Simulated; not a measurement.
# Pt4Be2, r2SCAN: a self-consistent calculation at fixed positions

Program: an electronic-structure code (development build), plane waves with its own PAW datasets. The cell is a known structure type with other elements put in, at an estimated volume. It was generated, and needn't be a real material.

## Input

Lengths are in Å, energies in eV and positions fractional. Keys for the starting density, mixing and convergence are left out.

```yaml
crystal:
  lattice:
    - [0.0, 3.344438, 3.344438]
    - [3.344438, 0.0, 3.344438]
    - [3.344438, 3.344438, 0.0]
  atoms:
    - { symbol: Pt, position: [0.625, 0.625, 0.625] }
    - { symbol: Pt, position: [0.125, 0.625, 0.625] }
    - { symbol: Pt, position: [0.625, 0.625, 0.125] }
    - { symbol: Pt, position: [0.625, 0.125, 0.625] }
    - { symbol: Be, position: [0.0, 0.0, 0.0] }
    - { symbol: Be, position: [0.25, 0.25, 0.25] }
kpoints:
  mp_grid: { grid: [5, 5, 5], shift: [0.0, 0.0, 0.0] }
magnetization:
  spin_polarized: false
scf:
  occupations: { method: fermi_dirac }
  lower_state_search: "off"
hamiltonian:
  pseudopotentials: { kind: paw }
  xc: r2scan
basis:
  ecutwfc: 500
```

## Result

- Free energy: -50326.4800 eV per cell, -8387.7467 eV per atom (its zero depends on the PAW datasets)
- Energy extrapolated to zero smearing: -50326.3819 eV per cell
- Valence electrons: 76
- k-points at the start of the run: 10
- Spin: not polarised

Electrons near each atom are the smooth valence density's integral over a sphere (radii in Å: Pt 1.40, Be 1.31). The spheres may overlap, only waves up to 11 Å⁻¹ are summed, and the values aren't ionic charges.

| Atom | Electrons |
|---|---|
| Pt 1 | 18.20 |
| Pt 2 | 18.20 |
| Pt 3 | 18.20 |
| Pt 4 | 18.20 |
| Be 5 | 1.54 |
| Be 6 | 1.54 |

Long-wave Fourier components of the smooth valence density, as its integral over the cell times exp(-iG·r), in electrons:

| h k l | d, Å | Re | Im |
|---|---|---|---|
| 0 0 1 | 3.862 | -17.7 | 17.7 |
| 0 1 0 | 3.862 | -17.7 | 17.7 |
| 1 0 0 | 3.862 | -17.7 | 17.7 |
| 1 1 1 | 3.862 | -17.7 | -17.7 |
| 0 1 -1 | 2.365 | 0.14 | 0.00 |
| 1 0 -1 | 2.365 | 0.14 | 0.00 |
| 1 1 2 | 2.365 | 0.14 | 0.00 |
| 1 2 1 | 2.365 | 0.14 | 0.00 |
| 1 -1 0 | 2.365 | 0.14 | 0.00 |
| 2 1 1 | 2.365 | 0.14 | 0.00 |
| 0 1 2 | 2.017 | 9.17 | 9.17 |
| 0 2 1 | 2.017 | 9.17 | 9.17 |
| 1 0 2 | 2.017 | 9.17 | 9.17 |
| 1 1 -1 | 2.017 | 9.17 | -9.17 |

This state isn't known to be the ground state.
